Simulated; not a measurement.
# Sn4Yb4, PBE +U: a self-consistent calculation at fixed positions

Program: an electronic-structure code (development build), plane waves with its own PAW datasets. The cell matches entry 1541076 of the Crystallography Open Database, at 1.037 times its volume per atom.

## Input

Lengths are in Å, energies in eV and positions fractional. Keys for the starting density, mixing and convergence are left out.

```yaml
crystal:
  lattice:
    - [10.04093575, 0.0, 0.0]
    - [0.0, 5.02046787, 0.0]
    - [0.0, 0.0, 4.45364086]
  atoms:
    - { symbol: Sn, position: [0.0, 0.0, 0.0] }
    - { symbol: Sn, position: [0.5, 0.0, 0.0] }
    - { symbol: Sn, position: [0.25, 0.5, 0.0] }
    - { symbol: Sn, position: [0.75, 0.5, 0.0] }
    - { symbol: Yb, position: [0.0, 0.5, 0.5] }
    - { symbol: Yb, position: [0.5, 0.5, 0.5] }
    - { symbol: Yb, position: [0.25, 0.0, 0.5] }
    - { symbol: Yb, position: [0.75, 0.0, 0.5] }
kpoints:
  mp_grid: { grid: [2, 4, 4], shift: [0.5, 0.0, 0.5] }
magnetization:
  spin_polarized: true
scf:
  occupations: { method: fermi_dirac, width: 0.0502 }
hamiltonian:
  pseudopotentials: { kind: paw }
  xc: pbe
  hubbard:
    projectors: all-electron-ortho-atomic
    sites: [{ species: Yb, l: f, u: 5.63, j: 0.4 }]
basis:
  ecutwfc: 420
```

## Result

- Free energy: -79280.3589 eV per cell, -9910.0449 eV per atom (its zero depends on the PAW datasets)
- Energy extrapolated to zero smearing: -79280.3415 eV per cell
- Valence electrons: 152
- k-points at the start of the run: 16 (the crystal's symmetry wasn't imposed)
- Spin: collinear, with every site's spin moment under 0.01 μB

Electrons near each atom are the smooth valence density's integral over a sphere (radii in Å: Sn 1.40, Yb 1.40). The spheres may overlap, only waves up to 11 Å⁻¹ are summed, and the values aren't ionic charges.

| Atom | Electrons |
|---|---|
| Sn 1 | 12.24 |
| Sn 2 | 12.24 |
| Sn 3 | 12.24 |
| Sn 4 | 12.24 |
| Yb 5 | 22.10 |
| Yb 6 | 22.10 |
| Yb 7 | 22.10 |
| Yb 8 | 22.10 |

Long-wave Fourier components of the smooth valence density, as its integral over the cell times exp(-iG·r), in electrons:

| h k l | d, Å | Re | Im |
|---|---|---|---|
| 0 0 1 | 4.454 | -36.3 | 0.00 |
| 2 1 0 | 3.550 | -34.6 | 0.00 |
| 2 -1 0 | 3.550 | -34.6 | 0.00 |
| 2 1 1 | 2.776 | 93.2 | 0.00 |
| 2 1 -1 | 2.776 | 93.2 | 0.00 |
| 2 -1 1 | 2.776 | 93.2 | 0.00 |
| 2 -1 -1 | 2.776 | 93.2 | 0.00 |
| 4 0 0 | 2.510 | 86.4 | 0.00 |
| 0 2 0 | 2.510 | 86.4 | 0.00 |
| 0 0 2 | 2.227 | 76.7 | 0.00 |
| 4 0 1 | 2.187 | -29.5 | 0.00 |
| 4 0 -1 | 2.187 | -29.5 | 0.00 |
| 0 2 1 | 2.187 | -29.5 | 0.00 |
| 0 2 -1 | 2.187 | -29.5 | 0.00 |

This state isn't known to be the ground state.
